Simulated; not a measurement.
# Dy2Te6, PBE: a self-consistent calculation at fixed positions

Program: an electronic-structure code (development build), plane waves with its own PAW datasets. The cell is a known structure type with other elements put in, then strained and with its atoms displaced. It was generated, and needn't be a real material.

## Input

Lengths are in Å, energies in eV and positions fractional. Keys for the starting density, mixing and convergence are left out.

```yaml
crystal:
  lattice:
    - [4.731511, -0.051376, -0.035555]
    - [2.497438, -11.888337, -0.076651]
    - [0.034473, -0.022271, -4.617696]
  atoms:
    - { symbol: Dy, position: [0.416962, 0.169693, 0.745602] }
    - { symbol: Dy, position: [0.591335, 0.82696, 0.248559] }
    - { symbol: Te, position: [0.050839, 0.924442, 0.75194] }
    - { symbol: Te, position: [0.967907, 0.077536, 0.243972] }
    - { symbol: Te, position: [0.797782, 0.393021, 0.751023] }
    - { symbol: Te, position: [0.208266, 0.608175, 0.258333] }
    - { symbol: Te, position: [0.678147, 0.602522, 0.74665] }
    - { symbol: Te, position: [0.307983, 0.394282, 0.263814] }
kpoints:
  mp_grid: { grid: [4, 2, 4], shift: [0.5, 0.5, 0.5] }
magnetization:
  spin_polarized: false
scf:
  occupations: { method: fermi_dirac }
  lower_state_search: "off"
hamiltonian:
  pseudopotentials: { kind: paw }
  xc: pbe
basis:
  ecutwfc: 420
```

## Result

- Free energy: -63085.3883 eV per cell, -7885.6735 eV per atom (its zero depends on the PAW datasets)
- Energy extrapolated to zero smearing: -63084.5376 eV per cell
- Valence electrons: 136
- k-points at the start of the run: 16
- Spin: not polarised

Electrons near each atom are the smooth valence density's integral over a sphere (radii in Å: Dy 1.40, Te 1.40). The spheres may overlap, only waves up to 11 Å⁻¹ are summed, and the values aren't ionic charges.

| Atom | Electrons |
|---|---|
| Dy 1 | 17.78 |
| Dy 2 | 17.78 |
| Te 3 | 14.11 |
| Te 4 | 14.11 |
| Te 5 | 14.17 |
| Te 6 | 14.14 |
| Te 7 | 14.18 |
| Te 8 | 14.15 |

Long-wave Fourier components of the smooth valence density, as its integral over the cell times exp(-iG·r), in electrons:

| h k l | d, Å | Re | Im |
|---|---|---|---|
| 0 1 0 | 11.860 | -2.88 | -0.13 |
| 0 2 0 | 5.930 | 9.63 | -0.50 |
| 1 1 0 | 4.659 | 0.51 | -1.70 |
| 1 0 0 | 4.620 | -5.85 | -1.30 |
| 0 0 1 | 4.617 | -1.57 | 0.04 |
| 0 1 1 | 4.316 | 18.3 | 0.52 |
| 0 1 -1 | 4.289 | -14.6 | 0.28 |
| 1 2 0 | 4.099 | 16.7 | 0.42 |
| 1 -1 0 | 4.021 | 19.9 | -0.02 |
| 0 3 0 | 3.953 | -7.88 | -0.85 |
| 0 2 1 | 3.660 | 5.76 | 1.48 |
| 0 2 -1 | 3.626 | -5.64 | -1.20 |
| 1 3 0 | 3.387 | 32.0 | -2.59 |
| 1 -2 0 | 3.314 | 31.5 | -2.15 |

This state isn't known to be the ground state.
